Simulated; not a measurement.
# F6ZnPd, PBEsol with spin-orbit coupling: a self-consistent calculation at fixed positions

Program: an electronic-structure code (development build), plane waves with its own PAW datasets. The cell is a known structure type with other elements put in, then strained and with its atoms displaced. It was generated, and needn't be a real material.

## Input

Lengths are in Å, energies in eV and positions fractional. Keys for the starting density, mixing and convergence are left out.

```yaml
crystal:
  lattice:
    - [5.046402, 0.050747, 0.053045]
    - [-2.479253, 4.162501, -0.000453]
    - [-2.458466, 1.399008, 4.590918]
  atoms:
    - { symbol: F, position: [0.250577, 0.077786, 0.759144] }
    - { symbol: F, position: [0.913176, 0.405008, 0.752994] }
    - { symbol: F, position: [0.588733, 0.746172, 0.749943] }
    - { symbol: F, position: [0.748192, 0.909927, 0.247115] }
    - { symbol: F, position: [0.080049, 0.580221, 0.255826] }
    - { symbol: F, position: [0.413952, 0.241246, 0.250642] }
    - { symbol: Zn, position: [0.504317, 0.503009, 0.506039] }
    - { symbol: Pd, position: [0.003741, 0.999267, 0.005116], spin: 1, spin_axis: [-0.45591, 0.25944, 0.85137] }
kpoints:
  mp_grid: { grid: [4, 5, 4], shift: [0.0, 0.5, 0.0] }
magnetization:
  noncollinear: true
  spin_orbit: true
scf:
  occupations: { method: cold, width: 0.0151 }
hamiltonian:
  pseudopotentials: { kind: paw_fr }
  xc: pbesol
basis:
  ecutwfc: 420
```

## Result

- Free energy: -14988.6334 eV per cell, -1873.5792 eV per atom (its zero depends on the PAW datasets)
- Energy extrapolated to zero smearing: -14988.6334 eV per cell
- Valence electrons: 72
- k-points at the start of the run: 80
- Spin: spinor wavefunctions, with every site's spin moment under 0.01 μB

Electrons near each atom are the smooth valence density's integral over a sphere (radii in Å: F 0.96, Zn 1.40, Pd 1.40). The spheres may overlap, only waves up to 11 Å⁻¹ are summed, and the values aren't ionic charges.

| Atom | Electrons |
|---|---|
| F 1 | 6.64 |
| F 2 | 6.66 |
| F 3 | 6.65 |
| F 4 | 6.65 |
| F 5 | 6.64 |
| F 6 | 6.64 |
| Zn 7 | 11.63 |
| Pd 8 | 17.52 |

Long-wave Fourier components of the smooth valence density, as its integral over the cell times exp(-iG·r), in electrons:

| h k l | d, Å | Re | Im |
|---|---|---|---|
| 0 0 1 | 4.608 | 4.82 | -0.08 |
| 1 0 0 | 4.188 | 4.27 | 0.25 |
| 1 -1 -1 | 4.077 | 4.67 | -0.56 |
| 0 1 0 | 3.994 | 4.37 | 0.18 |
| 1 -1 0 | 3.660 | 21.9 | -0.62 |
| 1 0 -1 | 3.648 | 22.0 | 0.18 |
| 0 1 1 | 3.600 | 22.5 | -1.08 |
| 1 0 1 | 2.741 | 18.1 | -1.18 |
| 1 -1 -2 | 2.674 | 17.3 | 1.41 |
| 0 1 -1 | 2.650 | 18.1 | 0.28 |
| 2 -1 -1 | 2.522 | 3.21 | 0.02 |
| 1 1 0 | 2.464 | 2.54 | -1.20 |
| 1 -2 -1 | 2.422 | 2.52 | 1.21 |
| 1 -1 1 | 2.335 | 1.78 | -0.26 |

This state isn't known to be the ground state.
